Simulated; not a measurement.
# CaMg2As2, a composed functional: a self-consistent calculation at fixed positions

Program: an electronic-structure code (development build), plane waves with its own PAW datasets. The cell is strained, with displaced atoms. It was generated, and needn't be a real material.

## Input

Lengths are in Å, energies in eV and positions fractional. Keys for the starting density, mixing and convergence are left out.

```yaml
crystal:
  lattice:
    - [2.187272, 3.849525, 0.067727]
    - [-2.243274, 3.881858, 0.020932]
    - [0.076878, 0.084093, 7.336679]
  atoms:
    - { symbol: Ca, position: [0.008442, 0.953347, 0.985555] }
    - { symbol: Mg, position: [0.310682, 0.29464, 0.643514] }
    - { symbol: Mg, position: [0.657896, 0.639498, 0.360556] }
    - { symbol: As, position: [0.38646, 0.347874, 0.243144] }
    - { symbol: As, position: [0.667302, 0.673417, 0.731589] }
kpoints:
  mp_grid: { grid: [3, 3, 2], shift: [0, 0, 0] }
magnetization:
  spin_polarized: false
scf:
  occupations: { method: fermi_dirac }
hamiltonian:
  pseudopotentials: { kind: paw }
  xc:
    exchange: pbe
    correlation: pbe
    exx: { coeff: 0.196, omega: 0.208 }
basis:
  ecutwfc: 420
```

## Result

The hybrid ran on the mesh above. Its free energy and density were then corrected to a 5×5×3 mesh, by adding the change that a PBE run showed between the two meshes.

- Free energy: -15384.0095 eV per cell, -3076.8019 eV per atom (its zero depends on the PAW datasets)
- Valence electrons: 60
- k-points at the start of the run: 10
- Spin: not polarised

Electrons near each atom are the smooth valence density's integral over a sphere (radii in Å: Ca 1.40, Mg 1.40, As 1.40). The spheres may overlap, only waves up to 11 Å⁻¹ are summed, and the values aren't ionic charges.

| Atom | Electrons |
|---|---|
| Ca 1 | 8.34 |
| Mg 2 | 8.97 |
| Mg 3 | 8.99 |
| As 4 | 14.16 |
| As 5 | 14.22 |

Long-wave Fourier components of the smooth valence density, as the integral over the cell of the density times exp(-iG·r), in electrons:

| h k l | d, Å | Re | Im |
|---|---|---|---|
| 0 0 1 | 7.334 | -3.90 | 0.81 |
| 0 1 0 | 3.868 | -13.0 | 1.29 |
| 1 1 0 | 3.865 | -9.43 | 0.79 |
| 1 0 0 | 3.819 | -15.2 | 1.47 |
| 0 0 2 | 3.667 | -19.3 | -2.36 |
| 1 1 1 | 3.452 | 22.7 | -2.56 |
| 0 1 -1 | 3.431 | 19.4 | -2.86 |
| 1 0 1 | 3.429 | 4.29 | 2.95 |
| 0 1 1 | 3.412 | 1.68 | 4.90 |
| 1 1 -1 | 3.387 | 0.70 | 11.9 |
| 1 0 -1 | 3.346 | 16.9 | -5.78 |
| 1 1 2 | 2.691 | 21.3 | 5.22 |
| 1 0 2 | 2.685 | 7.49 | -0.25 |
| 0 1 -2 | 2.671 | 25.8 | 1.63 |

This state isn't known to be the ground state.
